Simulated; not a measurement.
# Co, RPBE: a self-consistent calculation at fixed positions

Program: an electronic-structure code (development build), plane waves with its own PAW datasets. The cell is a known structure type with other elements put in, then strained and with its atoms displaced. It was generated, and needn't be a real material.

## Input

Lengths are in Å, energies in eV and positions fractional. Keys for the starting density, mixing and convergence are left out.

```yaml
crystal:
  lattice:
    - [0.083766, 1.683309, 1.752149]
    - [1.811037, 0.019057, 1.816858]
    - [1.789652, 1.726634, 0.040441]
  atoms:
    - { symbol: Co, position: [0.009746, 0.085488, 0.88748] }
kpoints:
  mp_grid: { grid: [9, 9, 9], shift: [0.0, 0.5, 0.0] }
magnetization:
  spin_polarized: false
scf:
  occupations: { method: fermi_dirac }
  lower_state_search: "off"
hamiltonian:
  pseudopotentials: { kind: paw }
  xc: rpbe
basis:
  ecutwfc: 420
```

## Result

- Free energy: -5130.8034 eV per cell, -5130.8034 eV per atom (its zero depends on the PAW datasets)
- Energy extrapolated to zero smearing: -5130.7642 eV per cell
- Valence electrons: 17
- k-points at the start of the run: 365
- Spin: not polarised

Electrons near each atom are the smooth valence density's integral over a sphere (radii in Å: Co 1.39). The spheres may overlap, only waves up to 11 Å⁻¹ are summed, and the values aren't ionic charges.

| Atom | Electrons |
|---|---|
| Co 1 | 17.18 |

Long-wave Fourier components of the smooth valence density, as its integral over the cell times exp(-iG·r), in electrons:

| h k l | d, Å | Re | Im |
|---|---|---|---|
| 1 1 1 | 2.061 | 9.70 | 1.06 |
| 0 1 0 | 2.030 | 8.28 | -4.93 |
| 0 0 1 | 2.001 | 7.24 | 6.18 |
| 1 0 0 | 1.934 | 9.21 | -0.56 |
| 1 1 0 | 1.762 | 6.99 | -4.77 |
| 0 1 1 | 1.755 | 8.31 | 1.42 |
| 1 0 1 | 1.694 | 6.49 | 4.89 |
| 1 2 1 | 1.282 | 5.16 | -2.36 |
| 1 1 2 | 1.242 | 3.69 | 3.92 |
| 0 1 -1 | 1.231 | 1.70 | -5.02 |
| 2 1 1 | 1.212 | 5.15 | 0.24 |
| 1 0 -1 | 1.208 | 3.69 | -3.56 |
| 1 -1 0 | 1.197 | 4.49 | 2.31 |
| 1 2 2 | 1.083 | 4.00 | 1.14 |

This state isn't known to be the ground state.
